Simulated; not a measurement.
# LuCo2Si, r2SCAN: a self-consistent calculation at fixed positions

Program: an electronic-structure code (development build), plane waves with its own PAW datasets. The cell is a known structure type with other elements put in, then strained and with its atoms displaced. It was generated, and needn't be a real material.

## Input

Lengths are in Å, energies in eV and positions fractional. Keys for the starting density, mixing and convergence are left out.

```yaml
crystal:
  lattice:
    - [-0.056443, 3.134535, 3.112253]
    - [2.955239, 0.059106, 2.996704]
    - [2.950548, 3.014295, 0.063797]
  atoms:
    - { symbol: Lu, position: [0.496037, 0.499983, 0.5057] }
    - { symbol: Co, position: [0.261168, 0.255392, 0.242031] }
    - { symbol: Co, position: [0.755055, 0.756033, 0.734341] }
    - { symbol: Si, position: [0.996273, 0.005279, 0.00227] }
kpoints:
  mp_grid: { grid: [5, 5, 5], shift: [0.0, 0.0, 0.0] }
magnetization:
  spin_polarized: false
scf:
  occupations: { method: cold, width: 0.1328 }
  lower_state_search: "off"
hamiltonian:
  pseudopotentials: { kind: paw }
  xc: r2scan
basis:
  ecutwfc: 500
```

## Result

- Free energy: -25646.7562 eV per cell, -6411.6890 eV per atom (its zero depends on the PAW datasets)
- Energy extrapolated to zero smearing: -25646.7503 eV per cell
- Valence electrons: 63
- k-points at the start of the run: 63
- Spin: not polarised

Electrons near each atom are the smooth valence density's integral over a sphere (radii in Å: Lu 1.40, Co 1.39, Si 1.40). The spheres may overlap, only waves up to 11 Å⁻¹ are summed, and the values aren't ionic charges.

| Atom | Electrons |
|---|---|
| Lu 1 | 23.45 |
| Co 2 | 16.93 |
| Co 3 | 16.93 |
| Si 4 | 3.51 |

Long-wave Fourier components of the smooth valence density, as its integral over the cell times exp(-iG·r), in electrons:

| h k l | d, Å | Re | Im |
|---|---|---|---|
| 1 0 0 | 3.594 | -17.9 | -0.41 |
| 1 1 1 | 3.505 | -16.1 | 0.15 |
| 0 1 0 | 3.417 | -17.0 | -0.05 |
| 0 0 1 | 3.410 | -17.7 | 0.59 |
| 1 0 1 | 3.040 | -6.97 | -0.78 |
| 1 1 0 | 3.018 | -6.92 | 2.64 |
| 0 1 1 | 2.980 | -7.01 | -1.64 |
| 2 1 1 | 2.208 | 34.6 | -1.13 |
| 1 -1 0 | 2.149 | 33.9 | 0.03 |
| 1 0 -1 | 2.138 | 33.5 | -1.72 |
| 1 1 2 | 2.108 | 33.1 | 0.62 |
| 1 2 1 | 2.104 | 33.1 | -1.12 |
| 0 1 -1 | 2.082 | 32.7 | -1.71 |
| 2 0 1 | 1.872 | -10.6 | -0.19 |

This state isn't known to be the ground state.
